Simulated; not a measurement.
# Nb2S6Fe2, PBE: a self-consistent calculation at fixed positions

Program: an electronic-structure code (development build), plane waves with its own PAW datasets. The cell is a known structure type with other elements put in, then strained and with its atoms displaced. It was generated, and needn't be a real material.

## Input

Lengths are in Å, energies in eV and positions fractional. Keys for the starting density, mixing and convergence are left out.

```yaml
crystal:
  lattice:
    - [6.442727, -0.151233, -0.012156]
    - [-0.074014, 3.180905, -0.072275]
    - [-2.86054, -0.12091, 8.05394]
  atoms:
    - { symbol: Nb, position: [0.352062, 0.369135, 0.289022] }
    - { symbol: Nb, position: [0.656304, 0.794272, 0.700146] }
    - { symbol: S, position: [0.932609, 0.357534, 0.189196] }
    - { symbol: S, position: [0.06394, 0.885789, 0.801063] }
    - { symbol: S, position: [0.487285, 0.880971, 0.181491] }
    - { symbol: S, position: [0.533036, 0.29789, 0.853734] }
    - { symbol: S, position: [0.728086, 0.393288, 0.51367] }
    - { symbol: S, position: [0.289548, 0.874675, 0.502748] }
    - { symbol: Fe, position: [0.122206, 0.862794, 0.088413] }
    - { symbol: Fe, position: [0.884575, 0.327806, 0.894868] }
kpoints:
  mp_grid: { grid: [3, 6, 3], shift: [0.5, 0.5, 0.0] }
magnetization:
  spin_polarized: false
scf:
  occupations: { method: fermi_dirac }
  lower_state_search: "off"
hamiltonian:
  pseudopotentials: { kind: paw }
  xc: pbe
basis:
  ecutwfc: 420
```

## Result

- Free energy: -23481.5248 eV per cell, -2348.1525 eV per atom (its zero depends on the PAW datasets)
- Energy extrapolated to zero smearing: -23481.4140 eV per cell
- Valence electrons: 94
- k-points at the start of the run: 27
- Spin: not polarised

Electrons near each atom are the smooth valence density's integral over a sphere (radii in Å: Nb 1.40, S 1.32, Fe 1.40). The spheres may overlap, only waves up to 11 Å⁻¹ are summed, and the values aren't ionic charges.

| Atom | Electrons |
|---|---|
| Nb 1 | 12.12 |
| Nb 2 | 12.05 |
| S 3 | 5.32 |
| S 4 | 5.47 |
| S 5 | 5.91 |
| S 6 | 5.59 |
| S 7 | 5.59 |
| S 8 | 5.43 |
| Fe 9 | 16.46 |
| Fe 10 | 16.65 |

Long-wave Fourier components of the smooth valence density, as its integral over the cell times exp(-iG·r), in electrons:

| h k l | d, Å | Re | Im |
|---|---|---|---|
| 0 0 1 | 8.042 | 16.8 | 1.15 |
| 1 0 0 | 6.059 | 6.27 | 0.66 |
| 1 0 -1 | 5.889 | 46.7 | -3.48 |
| 1 0 1 | 4.205 | -4.11 | 1.06 |
| 1 0 -2 | 4.037 | 19.6 | -2.07 |
| 0 0 2 | 4.021 | -7.44 | -0.41 |
| 2 0 -1 | 3.216 | 7.29 | -0.68 |
| 0 1 0 | 3.176 | 0.58 | -0.66 |
| 2 0 0 | 3.030 | 0.88 | 0.17 |
| 0 1 -1 | 3.002 | 3.22 | -2.47 |
| 2 0 -2 | 2.945 | 18.9 | -4.66 |
| 1 0 2 | 2.926 | 2.38 | -0.71 |
| 0 1 1 | 2.908 | 3.28 | -2.84 |
| 1 -1 0 | 2.884 | -6.64 | -7.02 |

This state isn't known to be the ground state.
